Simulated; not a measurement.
# Ti4O6, PBE0: a self-consistent calculation at fixed positions

Program: an electronic-structure code (development build), plane waves with its own PAW datasets. The cell matches entry 1010582 of the Crystallography Open Database, at 1.000 times its volume per atom.

## Input

Lengths are in Å, energies in eV and positions fractional. Keys for the starting density, mixing and convergence are left out.

```yaml
crystal:
  lattice:
    - [5.42, 0.0, 0.0]
    - [2.96542, 4.53682, 0.0]
    - [2.96542, 1.6044, 4.24365]
  atoms:
    - { symbol: Ti, position: [0.1, 0.1, 0.1] }
    - { symbol: Ti, position: [0.4, 0.4, 0.4] }
    - { symbol: Ti, position: [0.9, 0.9, 0.9] }
    - { symbol: Ti, position: [0.6, 0.6, 0.6] }
    - { symbol: O, position: [0.7, 0.8, 0.25] }
    - { symbol: O, position: [0.25, 0.7, 0.8] }
    - { symbol: O, position: [0.8, 0.25, 0.7] }
    - { symbol: O, position: [0.3, 0.2, 0.75] }
    - { symbol: O, position: [0.75, 0.3, 0.2] }
    - { symbol: O, position: [0.2, 0.75, 0.3] }
kpoints:
  mp_grid: { grid: [3, 3, 3], shift: [0, 0, 0] }
magnetization:
  spin_polarized: false
scf:
  occupations: { method: fermi_dirac }
hamiltonian:
  pseudopotentials: { kind: paw }
  xc: pbe0
basis:
  ecutwfc: 420
```

## Result

The hybrid ran on the mesh above. Its free energy and density were then corrected to a 4×4×4 mesh, by adding the change that a PBE run showed between the two meshes.

- Free energy: -13385.7804 eV per cell, -1338.5780 eV per atom (its zero depends on the PAW datasets)
- Valence electrons: 84
- k-points at the start of the run: 6
- Spin: not polarised

Electrons near each atom are the smooth valence density's integral over a sphere (radii in Å: Ti 1.40, O 0.95). The spheres may overlap, only waves up to 11 Å⁻¹ are summed, and the values aren't ionic charges.

| Atom | Electrons |
|---|---|
| Ti 1 | 15.61 |
| Ti 2 | 15.61 |
| Ti 3 | 15.61 |
| Ti 4 | 15.61 |
| O 5 | 6.43 |
| O 6 | 6.43 |
| O 7 | 6.43 |
| O 8 | 6.43 |
| O 9 | 6.43 |
| O 10 | 6.43 |

Long-wave Fourier components of the smooth valence density, as its integral over the cell times exp(-iG·r), in electrons:

| h k l | d, Å | Re | Im |
|---|---|---|---|
| 0 1 1 | 3.732 | 19.8 | 0.00 |
| 1 0 1 | 3.732 | 19.8 | 0.00 |
| 1 1 0 | 3.732 | 19.8 | 0.00 |
| 1 1 2 | 2.704 | -29.2 | 0.00 |
| 1 2 1 | 2.704 | -29.2 | 0.00 |
| 2 1 1 | 2.704 | -29.2 | 0.00 |
| 0 1 -1 | 2.579 | 17.2 | 0.00 |
| 1 0 -1 | 2.579 | 17.2 | 0.00 |
| 1 -1 0 | 2.579 | 17.2 | 0.00 |
| 2 2 2 | 2.264 | -40.3 | 0.00 |
| 0 2 1 | 2.241 | 8.70 | 0.00 |
| 1 0 2 | 2.241 | 8.70 | 0.00 |
| 0 1 2 | 2.241 | -8.70 | 0.00 |
| 1 2 0 | 2.241 | -8.70 | 0.00 |

This state isn't known to be the ground state.
